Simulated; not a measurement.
# Te4Au2I2, PBE: a self-consistent calculation at fixed positions

Program: an electronic-structure code (development build), plane waves with its own PAW datasets. The cell is disordered. It was generated, and needn't be a real material.

## Input

Lengths are in Å, energies in eV and positions fractional. Keys for the starting density, mixing and convergence are left out.

```yaml
crystal:
  lattice:
    - [6.938499, 0.009413, -0.928664]
    - [0.85516, 6.840814, 1.042266]
    - [-0.249768, -0.210472, 5.575574]
  atoms:
    - { symbol: Te, position: [0.003083, 0.287271, 0.695652] }
    - { symbol: Te, position: [0.201707, 0.412695, 0.22096] }
    - { symbol: Te, position: [0.18534, 0.710815, 0.720688] }
    - { symbol: Te, position: [0.723358, 0.433928, 0.161331] }
    - { symbol: Au, position: [0.479392, 0.132691, 0.680934] }
    - { symbol: Au, position: [0.87034, 0.905742, 0.03829] }
    - { symbol: I, position: [0.641958, 0.67625, 0.611284] }
    - { symbol: I, position: [0.333074, 0.956349, 0.171892] }
kpoints:
  mp_grid: { grid: [3, 3, 4], shift: [0.0, 0.5, 0.0] }
magnetization:
  spin_polarized: false
scf:
  occupations: { method: fermi_dirac }
  lower_state_search: "off"
hamiltonian:
  pseudopotentials: { kind: paw }
  xc: pbe
basis:
  ecutwfc: 420
```

## Result

- Free energy: -69239.6896 eV per cell, -8654.9612 eV per atom (its zero depends on the PAW datasets)
- Energy extrapolated to zero smearing: -69239.5781 eV per cell
- Valence electrons: 136
- k-points at the start of the run: 19
- Spin: not polarised

Electrons near each atom are the smooth valence density's integral over a sphere (radii in Å: Te 1.40, Au 1.40, I 1.40). The spheres may overlap, only waves up to 11 Å⁻¹ are summed, and the values aren't ionic charges.

| Atom | Electrons |
|---|---|
| Te 1 | 13.83 |
| Te 2 | 13.83 |
| Te 3 | 13.83 |
| Te 4 | 13.84 |
| Au 5 | 17.57 |
| Au 6 | 17.55 |
| I 7 | 14.94 |
| I 8 | 14.96 |

Long-wave Fourier components of the smooth valence density, as its integral over the cell times exp(-iG·r), in electrons:

| h k l | d, Å | Re | Im |
|---|---|---|---|
| 0 1 0 | 6.878 | 1.92 | 1.37 |
| 1 0 0 | 6.836 | -0.70 | -3.83 |
| 0 0 1 | 5.452 | 7.34 | 8.72 |
| 1 1 0 | 5.183 | -14.3 | -6.92 |
| 1 0 -1 | 4.722 | 16.8 | 6.08 |
| 1 -1 0 | 4.572 | -5.17 | -5.56 |
| 0 1 1 | 4.566 | 9.00 | 9.19 |
| 0 1 -1 | 4.030 | 14.3 | -1.64 |
| 1 -1 -1 | 3.938 | 10.6 | 3.57 |
| 1 0 1 | 3.916 | 11.3 | 3.16 |
| 1 1 -1 | 3.849 | 15.6 | 13.0 |
| 1 1 1 | 3.670 | 4.62 | 9.25 |
| 0 2 0 | 3.439 | -0.14 | 12.6 |
| 2 0 0 | 3.418 | -11.2 | -2.09 |

This state isn't known to be the ground state.
